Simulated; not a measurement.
# GdFe2, PBE: a self-consistent calculation at fixed positions

Program: an electronic-structure code (development build), plane waves with its own PAW datasets. The system is an isolated atom, molecule or cluster in a periodic box.

## Input

Lengths are in Å, energies in eV and positions fractional. Keys for the starting density, mixing and convergence are left out.

```yaml
crystal:
  lattice:
    - [10.117361, 0.0, 0.0]
    - [0.0, 12.51472, 0.0]
    - [0.0, 0.0, 10.876887]
  atoms:
    - { symbol: Gd, position: [0.545881505, 0.527611359, 0.403896609], spin: 7 }
    - { symbol: Fe, position: [0.582230204, 0.662259493, 0.611402797], spin: 4 }
    - { symbol: Fe, position: [0.417769796, 0.337740507, 0.388597203], spin: 4 }
kpoints:
  mp_grid: { grid: [1, 1, 1], shift: [0.0, 0.0, 0.0] }
magnetization:
  spin_polarized: true
scf:
  occupations: { method: fermi_dirac }
hamiltonian:
  pseudopotentials: { kind: paw }
  xc: pbe
basis:
  ecutwfc: 420
```

## Result

- Free energy: -18283.6682 eV per cell, -6094.5561 eV per atom (its zero depends on the PAW datasets)
- Energy extrapolated to zero smearing: -18283.5264 eV per cell
- Valence electrons: 50
- k-points at the start of the run: 1
- Spin: collinear
- Total spin moment of the cell: about 1.5 μB

Electrons near each atom are the smooth valence density's integral over a sphere (radii in Å: Gd 1.40, Fe 1.40). The spheres may overlap, only waves up to 11 Å⁻¹ are summed, and the values aren't ionic charges. The spin moments are the program's own, from other spheres that don't overlap.

| Atom | Electrons | Spin moment, μB |
|---|---|---|
| Gd 1 | 15.76 | 7.09 |
| Fe 2 | 14.93 | -3.16 |
| Fe 3 | 14.98 | -3.06 |

Long-wave Fourier components of the smooth valence density, as its integral over the cell times exp(-iG·r), in electrons:

| h k l | d, Å | Re | Im |
|---|---|---|---|
| 0 1 0 | 12.515 | -33.3 | 2.87 |
| 0 0 1 | 10.877 | -37.8 | -9.48 |
| 1 0 0 | 10.117 | -43.0 | 4.70 |
| 0 1 1 | 8.210 | 10.3 | 6.62 |
| 0 1 -1 | 8.210 | 40.6 | -11.3 |
| 1 1 0 | 7.868 | 15.6 | -6.98 |
| 1 -1 0 | 7.868 | 42.6 | -1.83 |
| 1 0 1 | 7.408 | 25.7 | 4.89 |
| 1 0 -1 | 7.408 | 39.7 | -12.4 |
| 1 1 1 | 6.375 | 2.91 | -2.15 |
| 1 1 -1 | 6.375 | -27.4 | 13.4 |
| 1 -1 1 | 6.375 | -42.5 | -7.25 |
| 1 -1 -1 | 6.375 | -22.3 | 10.1 |
| 0 2 0 | 6.257 | 1.28 | -5.01 |

This state isn't known to be the ground state.
